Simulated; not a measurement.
# HgPb3As2B6Cl4, r2SCAN: a self-consistent calculation at fixed positions

Program: an electronic-structure code (development build), plane waves with its own PAW datasets. The cell is a crystal's, with a point defect. It was generated, and needn't be a real material.

## Input

Lengths are in Å, energies in eV and positions fractional. Keys for the starting density, mixing and convergence are left out.

```yaml
crystal:
  lattice:
    - [6.465643, -0.136051, 0.182553]
    - [-0.117267, 5.332859, -0.069297]
    - [0.151759, -0.114174, 9.098353]
  atoms:
    - { symbol: Hg, position: [0.288609, 0.260679, 0.449924] }
    - { symbol: Pb, position: [0.708081, 0.771823, 0.558494] }
    - { symbol: Pb, position: [0.527159, 0.245642, 0.840439] }
    - { symbol: Pb, position: [0.4718, 0.758344, 0.163024] }
    - { symbol: As, position: [0.77597, 0.262139, 0.313435] }
    - { symbol: As, position: [0.225231, 0.741166, 0.690386] }
    - { symbol: B, position: [0.722639, 0.25192, 0.106833] }
    - { symbol: B, position: [0.256307, 0.742923, 0.882471] }
    - { symbol: B, position: [0.592459, 0.011563, 0.365763] }
    - { symbol: B, position: [0.399724, 0.495689, 0.643266] }
    - { symbol: B, position: [0.409377, 0.995817, 0.645543] }
    - { symbol: B, position: [0.590167, 0.487095, 0.344691] }
    - { symbol: Cl, position: [0.24341, 0.246807, 0.086284] }
    - { symbol: Cl, position: [0.751796, 0.741268, 0.907016] }
    - { symbol: Cl, position: [0.888041, 0.243776, 0.662144] }
    - { symbol: Cl, position: [0.108264, 0.752947, 0.3456] }
kpoints:
  mp_grid: { grid: [3, 4, 2], shift: [0.0, 0.5, 0.5] }
magnetization:
  spin_polarized: false
scf:
  occupations: { method: fermi_dirac }
  lower_state_search: "off"
hamiltonian:
  pseudopotentials: { kind: paw }
  xc: r2scan
basis:
  ecutwfc: 500
```

## Result

- Free energy: -64577.6670 eV per cell, -4036.1042 eV per atom (its zero depends on the PAW datasets)
- Energy extrapolated to zero smearing: -64577.5818 eV per cell
- Valence electrons: 138
- k-points at the start of the run: 12
- Spin: not polarised

Electrons near each atom are the smooth valence density's integral over a sphere (radii in Å: Hg 1.40, Pb 1.40, As 1.40, B 1.15, Cl 1.28). The spheres may overlap, only waves up to 11 Å⁻¹ are summed, and the values aren't ionic charges.

| Atom | Electrons |
|---|---|
| Hg 1 | 18.61 |
| Pb 2 | 12.09 |
| Pb 3 | 11.99 |
| Pb 4 | 11.96 |
| As 5 | 15.06 |
| As 6 | 15.17 |
| B 7 | 2.34 |
| B 8 | 2.57 |
| B 9 | 2.90 |
| B 10 | 2.93 |
| B 11 | 2.91 |
| B 12 | 2.98 |
| Cl 13 | 6.17 |
| Cl 14 | 6.18 |
| Cl 15 | 6.23 |
| Cl 16 | 6.20 |

Long-wave Fourier components of the smooth valence density, as its integral over the cell times exp(-iG·r), in electrons:

| h k l | d, Å | Re | Im |
|---|---|---|---|
| 0 0 1 | 9.088 | -25.7 | -0.69 |
| 1 0 0 | 6.457 | -25.6 | -5.94 |
| 1 0 1 | 5.377 | -0.46 | 5.84 |
| 0 1 0 | 5.328 | -0.43 | -6.17 |
| 1 0 -1 | 5.158 | -12.6 | 4.94 |
| 0 1 -1 | 4.645 | 13.8 | 4.65 |
| 0 1 1 | 4.549 | -13.4 | 6.36 |
| 0 0 2 | 4.544 | -7.22 | 3.53 |
| 1 -1 0 | 4.198 | -3.95 | 0.36 |
| 1 1 0 | 4.027 | 2.12 | 3.37 |
| 1 -1 1 | 3.882 | 2.04 | -2.67 |
| 1 0 2 | 3.796 | -8.57 | -5.15 |
| 1 -1 -1 | 3.744 | -15.0 | 0.16 |
| 1 1 1 | 3.695 | -5.91 | -2.34 |

This state isn't known to be the ground state.
